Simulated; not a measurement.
# Cu4La4Mg2, PBE: a self-consistent calculation at fixed positions

Program: an electronic-structure code (development build), plane waves with its own PAW datasets. The cell matches entry 7222590 of the Crystallography Open Database, at 1.000 times its volume per atom.

## Input

Lengths are in Å, energies in eV and positions fractional. Keys for the starting density, mixing and convergence are left out.

```yaml
crystal:
  lattice:
    - [7.92211, 0.0, 0.0]
    - [0.0, 7.92211, 0.0]
    - [0.0, 0.0, 3.963705]
  atoms:
    - { symbol: Cu, position: [0.3805, 0.8805, 0.0] }
    - { symbol: Cu, position: [0.1195, 0.3805, 0.0] }
    - { symbol: Cu, position: [0.6195, 0.1195, 0.0] }
    - { symbol: Cu, position: [0.8805, 0.6195, 0.0] }
    - { symbol: La, position: [0.17368, 0.67368, 0.5] }
    - { symbol: La, position: [0.32632, 0.17368, 0.5] }
    - { symbol: La, position: [0.82632, 0.32632, 0.5] }
    - { symbol: La, position: [0.67368, 0.82632, 0.5] }
    - { symbol: Mg, position: [0.0, 0.0, 0.0] }
    - { symbol: Mg, position: [0.5, 0.5, 0.0] }
kpoints:
  mp_grid: { grid: [3, 3, 5], shift: [0.5, 0.5, 0.5] }
magnetization:
  spin_polarized: false
scf:
  occupations: { method: fermi_dirac }
  lower_state_search: "off"
hamiltonian:
  pseudopotentials: { kind: paw }
  xc: pbe
basis:
  ecutwfc: 420
```

## Result

- Free energy: -55350.7920 eV per cell, -5535.0792 eV per atom (its zero depends on the PAW datasets)
- Energy extrapolated to zero smearing: -55350.6192 eV per cell
- Valence electrons: 140
- k-points at the start of the run: 9
- Spin: not polarised

Electrons near each atom are the smooth valence density's integral over a sphere (radii in Å: Cu 1.40, La 1.40, Mg 1.40). The spheres may overlap, only waves up to 11 Å⁻¹ are summed, and the values aren't ionic charges.

| Atom | Electrons |
|---|---|
| Cu 1 | 18.45 |
| Cu 2 | 18.45 |
| Cu 3 | 18.45 |
| Cu 4 | 18.45 |
| La 5 | 8.25 |
| La 6 | 8.25 |
| La 7 | 8.25 |
| La 8 | 8.25 |
| Mg 9 | 8.90 |
| Mg 10 | 8.90 |

Long-wave Fourier components of the smooth valence density, as its integral over the cell times exp(-iG·r), in electrons:

| h k l | d, Å | Re | Im |
|---|---|---|---|
| 1 1 0 | 5.602 | -26.5 | 0.00 |
| 1 -1 0 | 5.602 | -26.5 | 0.00 |
| 0 0 1 | 3.964 | 57.1 | 0.00 |
| 0 2 0 | 3.961 | 6.91 | 0.00 |
| 2 0 0 | 3.961 | 6.91 | 0.00 |
| 1 2 0 | 3.543 | 27.6 | 0.00 |
| 1 -2 0 | 3.543 | -27.6 | 0.00 |
| 2 1 0 | 3.543 | -27.6 | 0.00 |
| 2 -1 0 | 3.543 | 27.6 | 0.00 |
| 1 1 1 | 3.236 | -13.7 | 0.00 |
| 1 1 -1 | 3.236 | -13.7 | 0.00 |
| 1 -1 1 | 3.236 | -13.7 | 0.00 |
| 1 -1 -1 | 3.236 | -13.7 | 0.00 |
| 0 2 1 | 2.802 | 25.7 | 0.00 |

This state isn't known to be the ground state.
